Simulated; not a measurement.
# Ag4In2La2, a composed functional: a self-consistent calculation at fixed positions

Program: an electronic-structure code (development build), plane waves with its own PAW datasets. The cell is disordered. It was generated, and needn't be a real material.

## Input

Lengths are in Å, energies in eV and positions fractional. Keys for the starting density, mixing and convergence are left out.

```yaml
crystal:
  lattice:
    - [5.916715, 0.750946, 0.028571]
    - [-0.516108, 5.770682, -0.740978]
    - [-1.039948, -0.442171, 5.821774]
  atoms:
    - { symbol: Ag, position: [0.395986, 0.041698, 0.135198] }
    - { symbol: Ag, position: [0.614866, 0.511149, 0.278841] }
    - { symbol: Ag, position: [0.157436, 0.223751, 0.765261] }
    - { symbol: Ag, position: [0.709117, 0.056158, 0.742344] }
    - { symbol: In, position: [0.837183, 0.581155, 0.750271] }
    - { symbol: In, position: [0.056001, 0.437167, 0.185914] }
    - { symbol: La, position: [0.918817, 0.959521, 0.279582] }
    - { symbol: La, position: [0.318103, 0.691765, 0.661575] }
kpoints:
  mp_grid: { grid: [3, 3, 3], shift: [0.5, 0.0, 0.0] }
magnetization:
  spin_polarized: false
scf:
  occupations: { method: fermi_dirac }
  lower_state_search: "off"
hamiltonian:
  pseudopotentials: { kind: paw }
  xc: { exchange: { rpbe: 0.68, slater: 0.32 }, correlation: pbe }
basis:
  ecutwfc: 420
```

## Result

- Free energy: -53587.9968 eV per cell, -6698.4996 eV per atom (its zero depends on the PAW datasets)
- Energy extrapolated to zero smearing: -53587.9147 eV per cell
- Valence electrons: 124
- k-points at the start of the run: 14
- Spin: not polarised

Electrons near each atom are the smooth valence density's integral over a sphere (radii in Å: Ag 1.40, In 1.40, La 1.40). The spheres may overlap, only waves up to 11 Å⁻¹ are summed, and the values aren't ionic charges.

| Atom | Electrons |
|---|---|
| Ag 1 | 18.01 |
| Ag 2 | 18.01 |
| Ag 3 | 18.14 |
| Ag 4 | 18.00 |
| In 5 | 11.56 |
| In 6 | 11.60 |
| La 7 | 8.24 |
| La 8 | 8.26 |

Long-wave Fourier components of the smooth valence density, as the integral over the cell of the density times exp(-iG·r), in electrons:

| h k l | d, Å | Re | Im |
|---|---|---|---|
| 1 0 0 | 5.868 | -1.37 | 5.32 |
| 0 1 0 | 5.743 | 3.25 | -14.9 |
| 0 0 1 | 5.740 | 7.46 | 4.17 |
| 1 0 -1 | 4.518 | 1.38 | -22.8 |
| 0 1 -1 | 4.481 | 2.02 | -21.8 |
| 1 1 0 | 4.112 | -20.3 | -13.0 |
| 1 -1 0 | 4.097 | 2.27 | 0.19 |
| 1 1 -1 | 3.829 | -8.21 | 3.86 |
| 1 0 1 | 3.786 | -3.87 | 5.41 |
| 0 1 1 | 3.739 | 15.1 | 4.58 |
| 1 -1 1 | 3.344 | -28.4 | -7.22 |
| 1 -1 -1 | 3.326 | 13.6 | -3.67 |
| 1 1 1 | 3.005 | -25.9 | -10.6 |
| 2 0 0 | 2.934 | -9.05 | -10.0 |

This state isn't known to be the ground state.
